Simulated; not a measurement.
# O8Na4S4, a composed functional: a self-consistent calculation at fixed positions

Program: an electronic-structure code (development build), plane waves with its own PAW datasets. The cell is strained, with displaced atoms. It was generated, and needn't be a real material.

## Input

Lengths are in Å, energies in eV and positions fractional. Keys for the starting density, mixing and convergence are left out.

```yaml
crystal:
  lattice:
    - [6.721165, -0.109544, 0.034029]
    - [-0.112195, 6.546373, 0.091298]
    - [3.346854, 0.025729, 5.525061]
  atoms:
    - { symbol: O, position: [0.460841, 0.191637, 0.860576] }
    - { symbol: O, position: [0.05174, 0.183282, 0.641373] }
    - { symbol: O, position: [0.558118, 0.806159, 0.134141] }
    - { symbol: O, position: [0.959085, 0.809767, 0.353833] }
    - { symbol: Na, position: [0.281666, 0.86329, 0.976575] }
    - { symbol: Na, position: [0.228868, 0.859246, 0.517121] }
    - { symbol: Na, position: [0.711662, 0.15209, 0.043084] }
    - { symbol: Na, position: [0.788157, 0.144635, 0.470411] }
    - { symbol: O, position: [0.024631, 0.252664, 0.099775] }
    - { symbol: O, position: [0.465479, 0.227422, 0.412772] }
    - { symbol: O, position: [0.977719, 0.766813, 0.920207] }
    - { symbol: O, position: [0.537609, 0.77432, 0.570562] }
    - { symbol: S, position: [0.250698, 0.342543, 0.931486] }
    - { symbol: S, position: [0.240294, 0.329692, 0.561047] }
    - { symbol: S, position: [0.73915, 0.663558, 0.078139] }
    - { symbol: S, position: [0.774435, 0.667505, 0.417716] }
kpoints:
  mp_grid: { grid: [3, 3, 3], shift: [0.0, 0.0, 0.5] }
magnetization:
  spin_polarized: false
scf:
  occupations: { method: fermi_dirac }
  lower_state_search: "off"
hamiltonian:
  pseudopotentials: { kind: paw }
  xc: { exchange: { pbe: 0.36, slater: 0.64 }, correlation: vwn5 }
basis:
  ecutwfc: 420
```

## Result

- Free energy: -13963.6089 eV per cell, -872.7256 eV per atom (its zero depends on the PAW datasets)
- Energy extrapolated to zero smearing: -13963.6089 eV per cell
- Valence electrons: 108
- k-points at the start of the run: 14
- Spin: not polarised

Electrons near each atom are the smooth valence density's integral over a sphere (radii in Å: O 0.95, Na 1.40, S 1.32). The spheres may overlap, only waves up to 11 Å⁻¹ are summed, and the values aren't ionic charges.

| Atom | Electrons |
|---|---|
| O 1 | 5.75 |
| O 2 | 6.01 |
| O 3 | 5.96 |
| O 4 | 6.04 |
| Na 5 | 8.39 |
| Na 6 | 8.36 |
| Na 7 | 8.41 |
| Na 8 | 8.39 |
| O 9 | 5.99 |
| O 10 | 5.91 |
| O 11 | 5.89 |
| O 12 | 5.81 |
| S 13 | 7.31 |
| S 14 | 7.87 |
| S 15 | 7.67 |
| S 16 | 7.72 |

Long-wave Fourier components of the smooth valence density, as the integral over the cell of the density times exp(-iG·r), in electrons:

| h k l | d, Å | Re | Im |
|---|---|---|---|
| 0 1 0 | 6.542 | 20.8 | -0.45 |
| 1 0 1 | 5.744 | 14.5 | 0.08 |
| 1 0 0 | 5.727 | 0.18 | 0.01 |
| 0 0 1 | 5.506 | -0.21 | -3.35 |
| 1 -1 0 | 4.405 | -1.76 | -0.82 |
| 1 -1 1 | 4.346 | -5.30 | -0.48 |
| 1 1 1 | 4.287 | -4.29 | 1.17 |
| 0 1 1 | 4.274 | 4.35 | 0.27 |
| 1 1 0 | 4.219 | -0.31 | -0.44 |
| 0 1 -1 | 4.154 | -7.35 | 0.21 |
| 2 0 1 | 3.359 | 1.07 | -1.66 |
| 0 2 0 | 3.271 | -43.0 | 1.29 |
| 1 0 2 | 3.226 | 0.44 | -1.50 |
| 1 0 -1 | 3.217 | -13.8 | 0.99 |

This state isn't known to be the ground state.
